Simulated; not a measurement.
# P8Cd4, a composed functional: a self-consistent calculation at fixed positions

Program: an electronic-structure code (development build), plane waves with its own PAW datasets. The cell is a crystal's, with a point defect. It was generated, and needn't be a real material.

## Input

Lengths are in Å, energies in eV and positions fractional. Keys for the starting density, mixing and convergence are left out.

```yaml
crystal:
  lattice:
    - [10.152148, -0.01656, -0.043245]
    - [-0.009046, 5.388518, -0.018523]
    - [-0.022588, -0.017711, 5.340717]
  atoms:
    - { symbol: P, position: [0.994999, 0.26195, 0.930575] }
    - { symbol: P, position: [0.005113, 0.735613, 0.431715] }
    - { symbol: P, position: [0.503669, 0.76941, 0.432311] }
    - { symbol: Cd, position: [0.492011, 0.227642, 0.911452] }
    - { symbol: P, position: [0.119906, 0.445283, 0.584163] }
    - { symbol: P, position: [0.877618, 0.54673, 0.086762] }
    - { symbol: P, position: [0.379868, 0.947328, 0.078712] }
    - { symbol: P, position: [0.614321, 0.059179, 0.569412] }
    - { symbol: Cd, position: [0.155795, 0.107288, 0.269838] }
    - { symbol: Cd, position: [0.847414, 0.899751, 0.751498] }
    - { symbol: P, position: [0.347267, 0.599029, 0.760991] }
    - { symbol: Cd, position: [0.657735, 0.40114, 0.255207] }
kpoints:
  mp_grid: { grid: [2, 4, 4], shift: [0.0, 0.5, 0.5] }
magnetization:
  spin_polarized: false
scf:
  occupations: { method: gaussian, width: 0.1388 }
  lower_state_search: "off"
hamiltonian:
  pseudopotentials: { kind: paw }
  xc: { exchange: r2scan, correlation: pbe }
basis:
  ecutwfc: 500
```

## Result

- Free energy: -39142.3481 eV per cell, -3261.8623 eV per atom (its zero depends on the PAW datasets)
- Energy extrapolated to zero smearing: -39142.3333 eV per cell
- Valence electrons: 120
- k-points at the start of the run: 16
- Spin: not polarised

Electrons near each atom are the smooth valence density's integral over a sphere (radii in Å: P 1.39, Cd 1.40). The spheres may overlap, only waves up to 11 Å⁻¹ are summed, and the values aren't ionic charges.

| Atom | Electrons |
|---|---|
| P 1 | 4.66 |
| P 2 | 4.69 |
| P 3 | 4.61 |
| Cd 4 | 19.24 |
| P 5 | 4.61 |
| P 6 | 4.66 |
| P 7 | 4.78 |
| P 8 | 4.88 |
| Cd 9 | 18.78 |
| Cd 10 | 18.75 |
| P 11 | 4.20 |
| Cd 12 | 18.80 |

Long-wave Fourier components of the smooth valence density, as its integral over the cell times exp(-iG·r), in electrons:

| h k l | d, Å | Re | Im |
|---|---|---|---|
| 1 0 0 | 10.152 | -6.17 | 11.2 |
| 0 1 0 | 5.388 | 12.8 | -22.6 |
| 0 0 1 | 5.340 | 9.08 | -6.16 |
| 2 0 0 | 5.076 | 8.27 | -10.7 |
| 1 -1 0 | 4.766 | 19.2 | -26.8 |
| 1 1 0 | 4.753 | 4.06 | 8.18 |
| 1 0 -1 | 4.743 | -1.90 | 0.29 |
| 1 0 1 | 4.710 | -22.2 | 0.76 |
| 0 1 -1 | 3.806 | 16.5 | -27.2 |
| 0 1 1 | 3.780 | -15.8 | -3.40 |
| 2 -1 0 | 3.701 | 27.2 | 19.1 |
| 2 0 -1 | 3.695 | 51.7 | 0.22 |
| 2 1 0 | 3.689 | -28.8 | 1.00 |
| 2 0 1 | 3.664 | -29.4 | 25.7 |

This state isn't known to be the ground state.
